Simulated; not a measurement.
# Te2Rh2, PBEsol: a self-consistent calculation at fixed positions

Program: an electronic-structure code (development build), plane waves with its own PAW datasets. The cell is strained, with displaced atoms. It was generated, and needn't be a real material.

## Input

Lengths are in Å, energies in eV and positions fractional. Keys for the starting density, mixing and convergence are left out.

```yaml
crystal:
  lattice:
    - [2.02208, 3.503992, -0.002201]
    - [-2.030754, 3.509, -0.008829]
    - [0.009403, -0.009033, 5.710004]
  atoms:
    - { symbol: Te, position: [0.338799, 0.326, 0.248925] }
    - { symbol: Te, position: [0.670599, 0.676227, 0.743393] }
    - { symbol: Rh, position: [0.998444, 0.996002, 0.994305] }
    - { symbol: Rh, position: [0.99228, 0.012168, 0.504687] }
kpoints:
  mp_grid: { grid: [5, 5, 3], shift: [0.0, 0.0, 0.0] }
magnetization:
  spin_polarized: false
scf:
  occupations: { method: gaussian, width: 0.0138 }
  lower_state_search: "off"
hamiltonian:
  pseudopotentials: { kind: paw }
  xc: pbesol
basis:
  ecutwfc: 420
```

## Result

- Free energy: -26481.6953 eV per cell, -6620.4238 eV per atom (its zero depends on the PAW datasets)
- Energy extrapolated to zero smearing: -26481.6948 eV per cell
- Valence electrons: 66
- k-points at the start of the run: 38
- Spin: not polarised

Electrons near each atom are the smooth valence density's integral over a sphere (radii in Å: Te 1.40, Rh 1.40). The spheres may overlap, only waves up to 11 Å⁻¹ are summed, and the values aren't ionic charges.

| Atom | Electrons |
|---|---|
| Te 1 | 14.14 |
| Te 2 | 14.16 |
| Rh 3 | 16.32 |
| Rh 4 | 16.36 |

Long-wave Fourier components of the smooth valence density, as its integral over the cell times exp(-iG·r), in electrons:

| h k l | d, Å | Re | Im |
|---|---|---|---|
| 0 0 1 | 5.710 | -0.47 | 0.95 |
| 0 1 0 | 3.513 | 14.5 | -0.56 |
| 1 1 0 | 3.506 | 12.6 | 0.52 |
| 1 0 0 | 3.505 | 13.4 | 1.02 |
| 0 1 -1 | 2.998 | 16.8 | -0.13 |
| 1 1 -1 | 2.992 | -15.4 | 0.91 |
| 1 0 1 | 2.989 | -15.9 | 0.38 |
| 0 1 1 | 2.986 | -16.4 | 1.52 |
| 1 0 -1 | 2.986 | 16.2 | -1.99 |
| 1 1 1 | 2.984 | 15.8 | 1.19 |
| 0 0 2 | 2.855 | 2.74 | -0.74 |
| 0 1 -2 | 2.220 | 21.3 | -0.82 |
| 1 1 -2 | 2.217 | 23.2 | -0.69 |
| 1 0 2 | 2.215 | 22.7 | 0.69 |

This state isn't known to be the ground state.
